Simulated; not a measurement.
# Cs2Y2Cd2Se6, PBE: a self-consistent calculation at fixed positions

Program: an electronic-structure code (development build), plane waves with its own PAW datasets. The cell is strained, with displaced atoms. It was generated, and needn't be a real material.

## Input

Lengths are in Å, energies in eV and positions fractional. Keys for the starting density, mixing and convergence are left out.

```yaml
crystal:
  lattice:
    - [4.115397, 0.056605, -0.020281]
    - [1.95207, -7.867838, 0.073015]
    - [0.05294, 0.116319, -11.103126]
  atoms:
    - { symbol: Cs, position: [0.749715, 0.515417, 0.756848] }
    - { symbol: Cs, position: [0.231391, 0.491269, 0.242255] }
    - { symbol: "Y", position: [0.035441, 0.991056, 1.5e-05] }
    - { symbol: "Y", position: [0.992887, 0.998259, 0.503902] }
    - { symbol: Cd, position: [0.445303, 0.093221, 0.751195] }
    - { symbol: Cd, position: [0.552488, 0.915701, 0.247131] }
    - { symbol: Se, position: [0.380605, 0.231539, 0.955981] }
    - { symbol: Se, position: [0.617424, 0.7556, 0.45207] }
    - { symbol: Se, position: [0.586335, 0.755443, 0.04748] }
    - { symbol: Se, position: [0.392239, 0.233525, 0.540215] }
    - { symbol: Se, position: [0.070332, 0.872379, 0.744953] }
    - { symbol: Se, position: [0.916708, 0.112851, 0.254242] }
kpoints:
  mp_grid: { grid: [5, 3, 2], shift: [0.5, 0.5, 0.0] }
magnetization:
  spin_polarized: false
scf:
  occupations: { method: fermi_dirac, width: 0.0625 }
  lower_state_search: "off"
hamiltonian:
  pseudopotentials: { kind: paw }
  xc: pbe
basis:
  ecutwfc: 420
```

## Result

- Free energy: -68378.1310 eV per cell, -5698.1776 eV per atom (its zero depends on the PAW datasets)
- Energy extrapolated to zero smearing: -68378.1310 eV per cell
- Valence electrons: 176
- k-points at the start of the run: 16
- Spin: not polarised

Electrons near each atom are the smooth valence density's integral over a sphere (radii in Å: Cs 1.40, Y 1.40, Cd 1.40, Se 1.40). The spheres may overlap, only waves up to 11 Å⁻¹ are summed, and the values aren't ionic charges.

| Atom | Electrons |
|---|---|
| Cs 1 | 6.69 |
| Cs 2 | 6.69 |
| Y 3 | 8.86 |
| Y 4 | 8.84 |
| Cd 5 | 18.88 |
| Cd 6 | 18.95 |
| Se 7 | 15.13 |
| Se 8 | 15.08 |
| Se 9 | 15.14 |
| Se 10 | 15.10 |
| Se 11 | 15.11 |
| Se 12 | 15.17 |

Long-wave Fourier components of the smooth valence density, as its integral over the cell times exp(-iG·r), in electrons:

| h k l | d, Å | Re | Im |
|---|---|---|---|
| 0 0 1 | 11.101 | 0.22 | -0.81 |
| 0 1 0 | 7.893 | 62.2 | 1.28 |
| 0 1 -1 | 6.497 | -15.0 | 1.20 |
| 0 1 1 | 6.370 | 13.6 | -0.15 |
| 0 0 2 | 5.551 | -10.8 | -0.33 |
| 0 1 -2 | 4.585 | -20.4 | -0.18 |
| 0 1 2 | 4.496 | -16.7 | -1.20 |
| 1 0 0 | 4.008 | -32.7 | -2.00 |
| 1 1 0 | 3.955 | -28.3 | -0.56 |
| 0 2 0 | 3.946 | -12.4 | -3.85 |
| 1 0 1 | 3.787 | 19.7 | -3.09 |
| 1 0 -1 | 3.752 | -23.5 | -5.32 |
| 0 2 -1 | 3.743 | -5.23 | 3.10 |
| 1 1 1 | 3.730 | -14.9 | -3.99 |

This state isn't known to be the ground state.
